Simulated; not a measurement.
# Sc10Pb6, r2SCAN: a self-consistent calculation at fixed positions

Program: an electronic-structure code (development build), plane waves with its own PAW datasets. The cell is strained, with displaced atoms. It was generated, and needn't be a real material.

## Input

Lengths are in Å, energies in eV and positions fractional. Keys for the starting density, mixing and convergence are left out.

```yaml
crystal:
  lattice:
    - [8.520245, -0.001691, -0.045039]
    - [-4.261587, 7.431799, 0.012093]
    - [-0.032756, -0.008756, 6.216701]
  atoms:
    - { symbol: Sc, position: [0.339848, 0.639335, 0.990121] }
    - { symbol: Sc, position: [0.680676, 0.332193, 0.511434] }
    - { symbol: Sc, position: [0.655568, 0.303365, 0.02484] }
    - { symbol: Sc, position: [0.317146, 0.639088, 0.471079] }
    - { symbol: Pb, position: [0.598521, 0.015096, 0.22506] }
    - { symbol: Pb, position: [0.604793, 0.598041, 0.788843] }
    - { symbol: Pb, position: [0.969002, 0.547693, 0.254273] }
    - { symbol: Pb, position: [0.402302, 0.986715, 0.720042] }
    - { symbol: Pb, position: [0.390529, 0.3997, 0.260303] }
    - { symbol: Pb, position: [0.987084, 0.400457, 0.733209] }
    - { symbol: Sc, position: [0.259609, 0.046686, 0.261562] }
    - { symbol: Sc, position: [0.207228, 0.248503, 0.760446] }
    - { symbol: Sc, position: [0.001174, 0.237446, 0.279723] }
    - { symbol: Sc, position: [0.734898, 0.010341, 0.772086] }
    - { symbol: Sc, position: [0.762219, 0.777205, 0.241512] }
    - { symbol: Sc, position: [0.966611, 0.727164, 0.824783] }
kpoints:
  mp_grid: { grid: [3, 3, 3], shift: [0.0, 0.5, 0.0] }
magnetization:
  spin_polarized: false
scf:
  occupations: { method: fermi_dirac }
  lower_state_search: "off"
hamiltonian:
  pseudopotentials: { kind: paw }
  xc: r2scan
basis:
  ecutwfc: 500
```

## Result

- Free energy: -92936.7606 eV per cell, -5808.5475 eV per atom (its zero depends on the PAW datasets)
- Energy extrapolated to zero smearing: -92936.5556 eV per cell
- Valence electrons: 194
- k-points at the start of the run: 14
- Spin: not polarised

Electrons near each atom are the smooth valence density's integral over a sphere (radii in Å: Sc 1.40, Pb 1.40). The spheres may overlap, only waves up to 11 Å⁻¹ are summed, and the values aren't ionic charges.

| Atom | Electrons |
|---|---|
| Sc 1 | 9.55 |
| Sc 2 | 9.62 |
| Sc 3 | 9.67 |
| Sc 4 | 9.52 |
| Pb 5 | 12.38 |
| Pb 6 | 12.34 |
| Pb 7 | 12.37 |
| Pb 8 | 12.27 |
| Pb 9 | 12.42 |
| Pb 10 | 12.42 |
| Sc 11 | 9.40 |
| Sc 12 | 9.35 |
| Sc 13 | 9.46 |
| Sc 14 | 9.43 |
| Sc 15 | 9.30 |
| Sc 16 | 9.39 |

Long-wave Fourier components of the smooth valence density, as its integral over the cell times exp(-iG·r), in electrons:

| h k l | d, Å | Re | Im |
|---|---|---|---|
| 0 1 0 | 7.431 | -17.8 | -10.4 |
| 1 -1 0 | 7.393 | -15.7 | 6.57 |
| 1 0 0 | 7.390 | -12.8 | 5.28 |
| 0 0 1 | 6.216 | 4.45 | -3.29 |
| 1 0 -1 | 4.782 | -0.60 | 4.95 |
| 1 -1 -1 | 4.776 | 5.75 | 1.24 |
| 0 1 -1 | 4.775 | 6.30 | 7.40 |
| 0 1 1 | 4.761 | -5.05 | 6.76 |
| 1 -1 1 | 4.740 | 4.45 | -4.17 |
| 1 0 1 | 4.733 | -4.64 | 7.58 |
| 1 -2 0 | 4.283 | -6.73 | -7.71 |
| 1 1 0 | 4.282 | -16.7 | -0.83 |
| 2 -1 0 | 4.260 | -0.39 | -7.95 |
| 0 2 0 | 3.716 | 7.03 | -6.29 |

This state isn't known to be the ground state.
